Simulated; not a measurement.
# Ni2C2O6, revPBE +U: a self-consistent calculation at fixed positions

Program: an electronic-structure code (development build), plane waves with its own PAW datasets. The cell is a slab in vacuum. It was generated, and needn't be a real material.

## Input

Lengths are in Å, energies in eV and positions fractional. Keys for the starting density, mixing and convergence are left out.

```yaml
crystal:
  lattice:
    - [5.654725, 0.0, 0.0]
    - [-1.737028, 4.230853, 0.0]
    - [0.0, 0.0, 19.93918472]
  atoms:
    - { symbol: Ni, position: [0.051045, 0.866494, 0.48018905], spin: 2.0 }
    - { symbol: Ni, position: [0.667523, 0.145998, 0.57370373], spin: 2.0 }
    - { symbol: C, position: [0.759094, 0.198302, 0.42629627], spin: 0.0 }
    - { symbol: C, position: [0.397687, 0.55385, 0.52089104], spin: 0.0 }
    - { symbol: O, position: [0.913554, 0.623925, 0.56688016], spin: 0.0 }
    - { symbol: O, position: [0.784, 0.503751, 0.43548493], spin: 0.0 }
    - { symbol: O, position: [0.833841, 0.096726, 0.47924031], spin: 0.0 }
    - { symbol: O, position: [0.427335, 0.672448, 0.57063234], spin: 0.0 }
    - { symbol: O, position: [0.356231, 0.208167, 0.51548608], spin: 0.0 }
    - { symbol: O, position: [0.315677, 0.588413, 0.46899407], spin: 0.0 }
kpoints:
  mp_grid: { grid: [4, 4, 1], shift: [0.0, 0.5, 0.0] }
magnetization:
  spin_polarized: true
scf:
  occupations: { method: cold, width: 0.1317 }
hamiltonian:
  pseudopotentials: { kind: paw }
  xc: revpbe
  hubbard:
    projectors: all-electron-ortho-atomic
    sites: [{ species: Ni, l: d, u_eff: 4.07 }]
efield:
  axis: 3
  dipole_correction: true
basis:
  ecutwfc: 420
```

## Result

- Free energy: -15588.0535 eV per cell, -1558.8054 eV per atom (its zero depends on the PAW datasets)
- Energy extrapolated to zero smearing: -15588.0501 eV per cell
- Valence electrons: 80
- k-points at the start of the run: 8
- Spin: collinear
- Total spin moment of the cell: about 3.6 μB

Electrons near each atom are the smooth valence density's integral over a sphere (radii in Å: Ni 1.38, C 1.06, O 0.95). The spheres may overlap, only waves up to 11 Å⁻¹ are summed, and the values aren't ionic charges. The spin moments are the program's own, from other spheres that don't overlap.

| Atom | Electrons | Spin moment, μB |
|---|---|---|
| Ni 1 | 17.61 | 1.56 |
| Ni 2 | 16.97 | 1.57 |
| C 3 | 4.67 | -0.15 |
| C 4 | 6.73 | 0.00 |
| O 5 | 5.40 | 0.70 |
| O 6 | 5.77 | -0.11 |
| O 7 | 5.96 | -0.03 |
| O 8 | 6.23 | 0.02 |
| O 9 | 5.71 | 0.06 |
| O 10 | 6.10 | 0.01 |

Long-wave Fourier components of the smooth valence density, as the integral over the cell of the density times exp(-iG·r), in electrons:

| h k l | d, Å | Re | Im |
|---|---|---|---|
| 0 0 1 | 19.939 | -75.1 | 5.76 |
| 0 0 2 | 9.970 | 61.5 | -9.62 |
| 0 0 3 | 6.646 | -42.7 | 10.2 |
| 1 0 0 | 5.231 | 3.01 | 11.2 |
| 1 0 1 | 5.060 | -6.74 | -15.6 |
| 1 0 -1 | 5.060 | -0.70 | -2.45 |
| 0 0 4 | 4.985 | 22.8 | -7.17 |
| 1 0 2 | 4.632 | 11.0 | 15.1 |
| 1 0 -2 | 4.632 | 0.25 | -8.85 |
| 0 1 0 | 4.231 | 7.35 | 0.82 |
| 1 -1 0 | 4.149 | -10.1 | -7.44 |
| 0 1 1 | 4.139 | -4.67 | 0.58 |
| 0 1 -1 | 4.139 | -9.91 | -3.46 |
| 1 0 3 | 4.111 | -14.8 | -10.7 |

This state isn't known to be the ground state.
